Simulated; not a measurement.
# Ba8O6Mo, PBE: a self-consistent calculation at fixed positions

Program: an electronic-structure code (development build), plane waves with its own PAW datasets. The system is an isolated atom, molecule or cluster in a periodic box.

## Input

Lengths are in Å, energies in eV and positions fractional. Keys for the starting density, mixing and convergence are left out.

```yaml
crystal:
  lattice:
    - [14.148237, 0.0, 0.0]
    - [0.0, 13.528004, 0.0]
    - [0.0, 0.0, 14.620899]
  atoms:
    - { symbol: Ba, position: [0.443570166, 0.317520295, 0.336824066] }
    - { symbol: O, position: [0.502298998, 0.361121572, 0.524976158] }
    - { symbol: O, position: [0.395378487, 0.481458933, 0.419295626] }
    - { symbol: O, position: [0.427199571, 0.51659858, 0.596648589] }
    - { symbol: Ba, position: [0.559290568, 0.3938878, 0.706213969] }
    - { symbol: Ba, position: [0.696399199, 0.339276332, 0.473728354] }
    - { symbol: Ba, position: [0.310628546, 0.353687566, 0.583281328] }
    - { symbol: Ba, position: [0.690640491, 0.645586089, 0.414754878] }
    - { symbol: O, position: [0.499776074, 0.641375964, 0.473595643] }
    - { symbol: O, position: [0.604581013, 0.518071153, 0.57783091] }
    - { symbol: Mo, position: [0.49950283, 0.498950866, 0.498826458], spin: 2 }
    - { symbol: O, position: [0.572311183, 0.484369938, 0.400260086] }
    - { symbol: Ba, position: [0.303600801, 0.661419803, 0.524940549] }
    - { symbol: Ba, position: [0.443214593, 0.608285236, 0.293786031] }
    - { symbol: Ba, position: [0.557194414, 0.682479705, 0.66250909] }
kpoints:
  mp_grid: { grid: [1, 1, 1], shift: [0.0, 0.0, 0.0] }
magnetization:
  spin_polarized: true
scf:
  occupations: { method: gaussian, width: 0.0157 }
hamiltonian:
  pseudopotentials: { kind: paw }
  xc: pbe
basis:
  ecutwfc: 420
```

## Result

- Free energy: -55958.9427 eV per cell, -3730.5962 eV per atom (its zero depends on the PAW datasets)
- Energy extrapolated to zero smearing: -55958.9427 eV per cell
- Valence electrons: 130
- k-points at the start of the run: 1
- Spin: collinear
- Total spin moment of the cell: about 2.0 μB

Electrons near each atom are the smooth valence density's integral over a sphere (radii in Å: Ba 1.40, O 0.95, Mo 1.40). The spheres may overlap, only waves up to 11 Å⁻¹ are summed, and the values aren't ionic charges. The spin moments are the program's own, from other spheres that don't overlap.

| Atom | Electrons | Spin moment, μB |
|---|---|---|
| Ba 1 | 7.32 | 0.02 |
| O 2 | 5.68 | 0.00 |
| O 3 | 5.71 | 0.01 |
| O 4 | 5.78 | -0.01 |
| Ba 5 | 7.33 | 0.02 |
| Ba 6 | 7.30 | 0.02 |
| Ba 7 | 7.30 | 0.03 |
| Ba 8 | 7.31 | 0.01 |
| O 9 | 5.66 | 0.00 |
| O 10 | 5.71 | 0.00 |
| Mo 11 | 14.59 | 0.18 |
| O 12 | 5.78 | -0.01 |
| Ba 13 | 7.30 | 0.02 |
| Ba 14 | 7.34 | 0.02 |
| Ba 15 | 7.32 | 0.02 |

Long-wave Fourier components of the smooth valence density, as its integral over the cell times exp(-iG·r), in electrons:

| h k l | d, Å | Re | Im |
|---|---|---|---|
| 0 0 1 | 14.621 | -95.3 | -0.53 |
| 1 0 0 | 14.148 | -93.9 | 0.23 |
| 0 1 0 | 13.528 | -88.4 | 0.05 |
| 1 0 1 | 10.167 | 65.6 | 0.40 |
| 1 0 -1 | 10.167 | 67.3 | -0.45 |
| 0 1 1 | 9.930 | 68.0 | 0.37 |
| 0 1 -1 | 9.930 | 64.8 | -0.35 |
| 1 1 0 | 9.778 | 66.2 | -0.34 |
| 1 -1 0 | 9.778 | 67.8 | -0.16 |
| 1 1 1 | 8.128 | -48.3 | -0.01 |
| 1 1 -1 | 8.128 | -51.4 | 0.23 |
| 1 -1 1 | 8.128 | -48.6 | -0.40 |
| 1 -1 -1 | 8.128 | -49.0 | 0.52 |
| 0 0 2 | 7.310 | 35.7 | 0.62 |

This state isn't known to be the ground state.
